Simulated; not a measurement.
# Zn2Al4O8, a composed functional: a self-consistent calculation at fixed positions

Program: an electronic-structure code (development build), plane waves with its own PAW datasets. The cell is a slab in vacuum. It was generated, and needn't be a real material.

## Input

Lengths are in Å, energies in eV and positions fractional. Keys for the starting density, mixing and convergence are left out.

```yaml
crystal:
  lattice:
    - [5.924067, 0.0, 0.0]
    - [-2.797388, 9.540908, 0.0]
    - [0.0, 0.0, 11.501236]
  atoms:
    - { symbol: Zn, position: [0.10257, 0.231146, 0.037885] }
    - { symbol: Zn, position: [0.613913, 0.303922, 0.190163] }
    - { symbol: Al, position: [0.333938, 0.743136, 0.114748] }
    - { symbol: Al, position: [0.470738, 0.530207, 0.015306] }
    - { symbol: Al, position: [0.4528, 0.022663, 0.009434] }
    - { symbol: Al, position: [0.972699, 0.511904, 0.029329] }
    - { symbol: O, position: [0.153122, 0.412565, 0.092776] }
    - { symbol: O, position: [0.592, 0.888084, 0.078227] }
    - { symbol: O, position: [0.034063, 0.107577, 0.179152] }
    - { symbol: O, position: [0.206374, 0.88515, 0.062079] }
    - { symbol: O, position: [0.04436, 0.622739, 0.165657] }
    - { symbol: O, position: [0.503126, 0.112865, 0.172486] }
    - { symbol: O, position: [0.516334, 0.623151, 0.158757] }
    - { symbol: O, position: [0.667854, 0.381334, 0.054598] }
kpoints:
  mp_grid: { grid: [3, 2, 1], shift: [0.5, 0.0, 0.0] }
magnetization:
  spin_polarized: false
scf:
  occupations: { method: fermi_dirac }
  lower_state_search: "off"
hamiltonian:
  pseudopotentials: { kind: paw }
  xc: { exchange: r2scan, correlation: pbe }
basis:
  ecutwfc: 500
```

## Result

- Free energy: -13347.8933 eV per cell, -953.4209 eV per atom (its zero depends on the PAW datasets)
- Energy extrapolated to zero smearing: -13347.6921 eV per cell
- Valence electrons: 84
- k-points at the start of the run: 4
- Spin: not polarised

Electrons near each atom are the smooth valence density's integral over a sphere (radii in Å: Zn 1.40, Al 1.40, O 0.95). The spheres may overlap, only waves up to 11 Å⁻¹ are summed, and the values aren't ionic charges.

| Atom | Electrons |
|---|---|
| Zn 1 | 11.36 |
| Zn 2 | 11.85 |
| Al 3 | 3.27 |
| Al 4 | 2.22 |
| Al 5 | 2.49 |
| Al 6 | 2.87 |
| O 7 | 5.74 |
| O 8 | 5.60 |
| O 9 | 5.29 |
| O 10 | 5.64 |
| O 11 | 5.62 |
| O 12 | 5.52 |
| O 13 | 5.64 |
| O 14 | 5.77 |

Long-wave Fourier components of the smooth valence density, as its integral over the cell times exp(-iG·r), in electrons:

| h k l | d, Å | Re | Im |
|---|---|---|---|
| 0 0 1 | 11.501 | 57.9 | -47.5 |
| 0 1 0 | 9.541 | -4.60 | -17.6 |
| 0 1 1 | 7.343 | -12.9 | -7.96 |
| 0 1 -1 | 7.343 | 7.36 | -13.9 |
| 0 0 2 | 5.751 | 8.79 | -51.9 |
| 1 0 0 | 5.685 | -4.84 | -5.61 |
| 1 -1 0 | 5.630 | -4.81 | -1.37 |
| 1 0 1 | 5.096 | 0.59 | -1.05 |
| 1 0 -1 | 5.096 | -0.77 | -13.7 |
| 1 -1 1 | 5.056 | -6.72 | 8.28 |
| 1 -1 -1 | 5.056 | 3.17 | -1.46 |
| 0 1 2 | 4.925 | -7.00 | 2.77 |
| 0 1 -2 | 4.925 | 9.00 | -3.56 |
| 0 2 0 | 4.771 | -8.08 | 2.07 |

This state isn't known to be the ground state.
